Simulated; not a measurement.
# NiErC2, a composed functional: a self-consistent calculation at fixed positions

Program: an electronic-structure code (development build), plane waves with its own PAW datasets. The cell is a known structure type with other elements put in, at an estimated volume. It was generated, and needn't be a real material.

## Input

Lengths are in Å, energies in eV and positions fractional. Keys for the starting density, mixing and convergence are left out.

```yaml
crystal:
  lattice:
    - [-3.48380238, 0.0, 0.0]
    - [0.0, -2.21364556, 2.96764645]
    - [0.0, 2.21364556, 2.96764645]
  atoms:
    - { symbol: Ni, position: [0.5, 0.612, 0.612] }
    - { symbol: Er, position: [0.0, 0.0, 0.0] }
    - { symbol: C, position: [0.5, 0.149, 0.455] }
    - { symbol: C, position: [0.5, 0.455, 0.149] }
kpoints:
  mp_grid: { grid: [5, 5, 5], shift: [0.5, 0.5, 0.5] }
magnetization:
  spin_polarized: false
scf:
  occupations: { method: cold, width: 0.1272 }
  lower_state_search: "off"
hamiltonian:
  pseudopotentials: { kind: paw }
  xc: { exchange: { rpw86: 0.74, rpbe: 0.26 }, correlation: lyp }
basis:
  ecutwfc: 420
```

## Result

- Free energy: -18499.1369 eV per cell, -4624.7842 eV per atom (its zero depends on the PAW datasets)
- Energy extrapolated to zero smearing: -18499.1415 eV per cell
- Valence electrons: 48
- k-points at the start of the run: 27
- Spin: not polarised

Electrons near each atom are the smooth valence density's integral over a sphere (radii in Å: Ni 1.38, Er 1.40, C 1.06). The spheres may overlap, only waves up to 11 Å⁻¹ are summed, and the values aren't ionic charges.

| Atom | Electrons |
|---|---|
| Ni 1 | 18.63 |
| Er 2 | 20.16 |
| C 3 | 4.37 |
| C 4 | 4.37 |

Long-wave Fourier components of the smooth valence density, as its integral over the cell times exp(-iG·r), in electrons:

| h k l | d, Å | Re | Im |
|---|---|---|---|
| 0 0 1 | 3.549 | 3.92 | 6.52 |
| 0 1 0 | 3.549 | 3.92 | 6.52 |
| 1 0 0 | 3.484 | -4.09 | 0.00 |
| 0 1 1 | 2.968 | 12.9 | -10.5 |
| 1 0 1 | 2.486 | 22.7 | -5.90 |
| 1 0 -1 | 2.486 | 22.7 | 5.90 |
| 1 1 0 | 2.486 | 22.7 | -5.90 |
| 1 -1 0 | 2.486 | 22.7 | 5.90 |
| 1 1 1 | 2.259 | 12.4 | 9.37 |
| 1 -1 -1 | 2.259 | 12.4 | -9.37 |
| 0 1 -1 | 2.214 | 21.6 | 0.00 |
| 1 1 -1 | 1.868 | 0.36 | 0.00 |
| 1 -1 1 | 1.868 | 0.36 | 0.00 |
| 0 1 2 | 1.806 | 14.8 | 8.84 |

A later search on this cell and these settings reached a state 3.0 meV per atom lower, so the state above isn't the ground state.
